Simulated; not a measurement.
# Cr2Se2, PBEsol +U: a self-consistent calculation at fixed positions

Program: an electronic-structure code (development build), plane waves with its own PAW datasets. The cell is a known structure type with other elements put in, at an estimated volume. It was generated, and needn't be a real material.

## Input

Lengths are in Å, energies in eV and positions fractional. Keys for the starting density, mixing and convergence are left out.

```yaml
crystal:
  lattice:
    - [5.3813595, 2.69067975, 2.69067975]
    - [2.69067975, 5.3813595, 2.69067975]
    - [2.69067975, 2.69067975, 5.3813595]
  atoms:
    - { symbol: Cr, position: [0.0, 0.0, 0.0], spin: 4.0 }
    - { symbol: Cr, position: [0.5, 0.5, 0.5], spin: 4.0 }
    - { symbol: Se, position: [0.25, 0.25, 0.25] }
    - { symbol: Se, position: [0.75, 0.75, 0.75] }
kpoints:
  mp_grid: { grid: [6, 6, 6], shift: [0.0, 0.0, 0.0] }
magnetization:
  spin_polarized: true
scf:
  occupations: { method: fermi_dirac, width: 0.0303 }
hamiltonian:
  pseudopotentials: { kind: paw }
  xc: pbesol
  hubbard:
    projectors: all-electron-ortho-atomic
    sites: [{ species: Cr, l: d, u_eff: 4.41 }]
basis:
  ecutwfc: 420
```

## Result

- Free energy: -17544.1805 eV per cell, -4386.0451 eV per atom (its zero depends on the PAW datasets)
- Energy extrapolated to zero smearing: -17544.1768 eV per cell
- Valence electrons: 60
- k-points at the start of the run: 32
- Spin: collinear
- Total spin moment of the cell: about 8.0 μB

Electrons near each atom are the smooth valence density's integral over a sphere (radii in Å: Cr 1.40, Se 1.40). The spheres may overlap, only waves up to 11 Å⁻¹ are summed, and the values aren't ionic charges. The spin moments are the program's own, from other spheres that don't overlap.

| Atom | Electrons | Spin moment, μB |
|---|---|---|
| Cr 1 | 13.05 | 3.86 |
| Cr 2 | 13.05 | 3.86 |
| Se 3 | 15.15 | -0.28 |
| Se 4 | 15.15 | -0.28 |

Long-wave Fourier components of the smooth valence density, as the integral over the cell of the density times exp(-iG·r), in electrons:

| h k l | d, Å | Re | Im |
|---|---|---|---|
| 1 0 1 | 3.107 | -3.08 | 0.00 |
| 1 1 0 | 3.107 | -3.08 | 0.00 |
| 2 2 2 | 3.107 | -3.08 | 0.00 |
| 0 1 1 | 3.107 | -3.08 | 0.00 |
| 2 1 1 | 2.691 | 37.6 | 0.00 |
| 1 1 2 | 2.691 | 37.6 | 0.00 |
| 1 2 1 | 2.691 | 37.6 | 0.00 |
| 3 2 3 | 1.903 | 27.5 | 0.00 |
| 3 3 2 | 1.903 | 27.5 | 0.00 |
| 1 0 -1 | 1.903 | 27.5 | 0.00 |
| 1 -1 0 | 1.903 | 27.5 | 0.00 |
| 0 1 -1 | 1.903 | 27.5 | 0.00 |
| 2 3 3 | 1.903 | 27.5 | 0.00 |
| 3 1 2 | 1.623 | -1.98 | 0.00 |

This state isn't known to be the ground state.
